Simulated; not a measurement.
# As3I3Sr6, PBE: a self-consistent calculation at fixed positions

Program: an electronic-structure code (development build), plane waves with its own PAW datasets. The cell is a slab in vacuum. It was generated, and needn't be a real material.

## Input

Lengths are in Å, energies in eV and positions fractional. Keys for the starting density, mixing and convergence are left out.

```yaml
crystal:
  lattice:
    - [7.869913, 0.0, 0.0]
    - [-0.007751, 4.406583, 0.0]
    - [0.0, 0.0, 21.816418]
  atoms:
    - { symbol: As, position: [0.500064, 0.629912, 0.032627] }
    - { symbol: As, position: [0.750446, 0.093524, 0.205208] }
    - { symbol: As, position: [0.888298, 0.697737, 0.367458] }
    - { symbol: I, position: [0.019418, 0.096554, 0.02971] }
    - { symbol: I, position: [0.230368, 0.614993, 0.207458] }
    - { symbol: I, position: [0.399671, 0.092168, 0.367362] }
    - { symbol: Sr, position: [0.819529, 0.573735, 0.118482] }
    - { symbol: Sr, position: [0.01012, 0.152187, 0.295116] }
    - { symbol: Sr, position: [0.189287, 0.633339, 0.463045] }
    - { symbol: Sr, position: [0.435067, 0.123835, 0.108904] }
    - { symbol: Sr, position: [0.59384, 0.694796, 0.286175] }
    - { symbol: Sr, position: [0.788251, 0.057649, 0.439925] }
kpoints:
  mp_grid: { grid: [3, 4, 1], shift: [0.5, 0.5, 0.0] }
magnetization:
  spin_polarized: false
scf:
  occupations: { method: fermi_dirac }
  lower_state_search: "off"
hamiltonian:
  pseudopotentials: { kind: paw }
  xc: pbe
basis:
  ecutwfc: 420
```

## Result

- Free energy: -58380.8544 eV per cell, -4865.0712 eV per atom (its zero depends on the PAW datasets)
- Energy extrapolated to zero smearing: -58380.6824 eV per cell
- Valence electrons: 156
- k-points at the start of the run: 6
- Spin: not polarised

Electrons near each atom are the smooth valence density's integral over a sphere (radii in Å: As 1.40, I 1.40, Sr 1.40). The spheres may overlap, only waves up to 11 Å⁻¹ are summed, and the values aren't ionic charges.

| Atom | Electrons |
|---|---|
| As 1 | 13.86 |
| As 2 | 14.22 |
| As 3 | 14.45 |
| I 4 | 15.09 |
| I 5 | 15.15 |
| I 6 | 15.20 |
| Sr 7 | 8.08 |
| Sr 8 | 8.17 |
| Sr 9 | 7.97 |
| Sr 10 | 8.11 |
| Sr 11 | 8.17 |
| Sr 12 | 8.27 |

Long-wave Fourier components of the smooth valence density, as its integral over the cell times exp(-iG·r), in electrons:

| h k l | d, Å | Re | Im |
|---|---|---|---|
| 0 0 1 | 21.816 | 9.78 | -97.7 |
| 0 0 2 | 10.908 | 0.64 | 4.22 |
| 1 0 0 | 7.870 | 4.24 | 5.94 |
| 1 0 1 | 7.403 | 0.79 | -0.80 |
| 1 0 -1 | 7.403 | -13.1 | 0.97 |
| 0 0 3 | 7.272 | 19.2 | -28.7 |
| 1 0 2 | 6.382 | 1.56 | 0.14 |
| 1 0 -2 | 6.382 | 2.67 | -10.7 |
| 0 0 4 | 5.454 | 3.39 | -3.34 |
| 1 0 3 | 5.341 | 1.07 | 2.87 |
| 1 0 -3 | 5.341 | -3.16 | -1.72 |
| 1 0 4 | 4.483 | 6.99 | -1.51 |
| 1 0 -4 | 4.483 | 6.90 | -12.9 |
| 0 1 0 | 4.407 | 12.2 | 9.41 |

This state isn't known to be the ground state.
